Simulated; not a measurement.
# F6K2Mn2, PBE: a self-consistent calculation at fixed positions

Program: an electronic-structure code (development build), plane waves with its own PAW datasets. The cell is strained, with displaced atoms. It was generated, and needn't be a real material.

## Input

Lengths are in Å, energies in eV and positions fractional. Keys for the starting density, mixing and convergence are left out.

```yaml
crystal:
  lattice:
    - [4.107156, 0.051838, -4.112283]
    - [-0.015993, 4.114949, -0.067831]
    - [4.195147, -0.083825, 4.200275]
  atoms:
    - { symbol: F, position: [0.236377, 0.972872, 0.248759] }
    - { symbol: F, position: [0.749441, 0.010016, 0.759346] }
    - { symbol: F, position: [0.994477, 0.483926, 0.000571] }
    - { symbol: F, position: [0.495523, 0.480532, 0.522725] }
    - { symbol: F, position: [0.238445, 0.01002, 0.764007] }
    - { symbol: F, position: [0.723973, 4.7e-05, 0.244854] }
    - { symbol: K, position: [0.011609, 0.508148, 0.506475] }
    - { symbol: K, position: [0.503615, 0.514675, 0.000289] }
    - { symbol: Mn, position: [0.992124, 0.010931, 0.004772] }
    - { symbol: Mn, position: [0.511469, 0.003284, 0.524476] }
kpoints:
  mp_grid: { grid: [3, 5, 3], shift: [0.5, 0.0, 0.5] }
magnetization:
  spin_polarized: false
scf:
  occupations: { method: gaussian, width: 0.1084 }
  lower_state_search: "off"
hamiltonian:
  pseudopotentials: { kind: paw }
  xc: pbe
basis:
  ecutwfc: 420
```

## Result

- Free energy: -15726.6096 eV per cell, -1572.6610 eV per atom (its zero depends on the PAW datasets)
- Energy extrapolated to zero smearing: -15726.5692 eV per cell
- Valence electrons: 90
- k-points at the start of the run: 23
- Spin: not polarised

Electrons near each atom are the smooth valence density's integral over a sphere (radii in Å: F 0.96, K 1.40, Mn 1.40). The spheres may overlap, only waves up to 11 Å⁻¹ are summed, and the values aren't ionic charges.

| Atom | Electrons |
|---|---|
| F 1 | 6.69 |
| F 2 | 6.72 |
| F 3 | 6.71 |
| F 4 | 6.71 |
| F 5 | 6.70 |
| F 6 | 6.69 |
| K 7 | 7.82 |
| K 8 | 7.83 |
| Mn 9 | 14.61 |
| Mn 10 | 14.49 |

Long-wave Fourier components of the smooth valence density, as its integral over the cell times exp(-iG·r), in electrons:

| h k l | d, Å | Re | Im |
|---|---|---|---|
| 0 0 1 | 5.935 | 1.48 | 2.79 |
| 1 0 0 | 5.811 | -0.07 | 1.20 |
| 1 0 -1 | 4.154 | 23.7 | 2.63 |
| 1 0 1 | 4.150 | 23.4 | -1.23 |
| 0 1 0 | 4.113 | 23.7 | -1.28 |
| 0 1 -1 | 3.427 | -0.71 | -0.59 |
| 1 1 0 | 3.386 | 0.98 | 1.03 |
| 0 1 1 | 3.336 | 2.91 | 0.12 |
| 1 -1 0 | 3.329 | -1.12 | 2.17 |
| 1 1 -1 | 2.972 | 19.8 | -2.52 |
| 0 0 2 | 2.967 | 19.0 | -4.60 |
| 1 -1 1 | 2.932 | 19.3 | 2.20 |
| 1 1 1 | 2.911 | 19.1 | -5.31 |
| 2 0 0 | 2.906 | 19.5 | -4.23 |

This state isn't known to be the ground state.
